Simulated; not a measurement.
# NaCd4As3, PBE: a self-consistent calculation at fixed positions

Program: an electronic-structure code (development build), plane waves with its own PAW datasets. The cell matches entry 4326071 of the Crystallography Open Database, at 1.028 times its volume per atom.

## Input

Lengths are in Å, energies in eV and positions fractional. Keys for the starting density, mixing and convergence are left out.

```yaml
crystal:
  lattice:
    - [2.247829, 3.893348, 0.0]
    - [-2.247829, 3.893348, 0.0]
    - [0.0, -2.595565, 11.33048]
  atoms:
    - { symbol: Na, position: [0.5, 0.5, 0.5] }
    - { symbol: Cd, position: [0.09568, 0.09568, 0.28704] }
    - { symbol: Cd, position: [0.90432, 0.90432, 0.71296] }
    - { symbol: Cd, position: [0.29908, 0.29908, 0.89724] }
    - { symbol: Cd, position: [0.70092, 0.70092, 0.10276] }
    - { symbol: As, position: [0.22053, 0.22053, 0.66159] }
    - { symbol: As, position: [0.77947, 0.77947, 0.33841] }
    - { symbol: As, position: [0.0, 0.0, 0.0] }
kpoints:
  mp_grid: { grid: [5, 5, 2], shift: [0.0, 0.0, 0.0] }
magnetization:
  spin_polarized: false
scf:
  occupations: { method: fermi_dirac }
  lower_state_search: "off"
hamiltonian:
  pseudopotentials: { kind: paw }
  xc: pbe
basis:
  ecutwfc: 420
```

## Result

- Free energy: -49074.2849 eV per cell, -6134.2856 eV per atom (its zero depends on the PAW datasets)
- Energy extrapolated to zero smearing: -49074.2718 eV per cell
- Valence electrons: 134
- k-points at the start of the run: 18
- Spin: not polarised

Electrons near each atom are the smooth valence density's integral over a sphere (radii in Å: Na 1.40, Cd 1.40, As 1.40). The spheres may overlap, only waves up to 11 Å⁻¹ are summed, and the values aren't ionic charges.

| Atom | Electrons |
|---|---|
| Na 1 | 8.22 |
| Cd 2 | 18.75 |
| Cd 3 | 18.75 |
| Cd 4 | 18.69 |
| Cd 5 | 18.69 |
| As 6 | 14.09 |
| As 7 | 14.09 |
| As 8 | 14.00 |

Long-wave Fourier components of the smooth valence density, as its integral over the cell times exp(-iG·r), in electrons:

| h k l | d, Å | Re | Im |
|---|---|---|---|
| 0 0 1 | 11.331 | 12.4 | 0.00 |
| 0 0 2 | 5.665 | -12.3 | 0.00 |
| 1 0 0 | 3.868 | 24.8 | 0.00 |
| 0 1 0 | 3.868 | 24.8 | 0.00 |
| 1 1 -1 | 3.868 | 24.8 | 0.00 |
| 1 0 -1 | 3.795 | -16.8 | 0.00 |
| 0 1 -1 | 3.795 | -16.8 | 0.00 |
| 1 1 0 | 3.795 | -16.8 | 0.00 |
| 0 0 3 | 3.777 | 36.0 | 0.00 |
| 1 0 1 | 3.539 | 22.5 | 0.00 |
| 0 1 1 | 3.539 | 22.5 | 0.00 |
| 1 1 -2 | 3.539 | 22.5 | 0.00 |
| 1 0 -2 | 3.378 | -36.3 | 0.00 |
| 0 1 -2 | 3.378 | -36.3 | 0.00 |

This state isn't known to be the ground state.
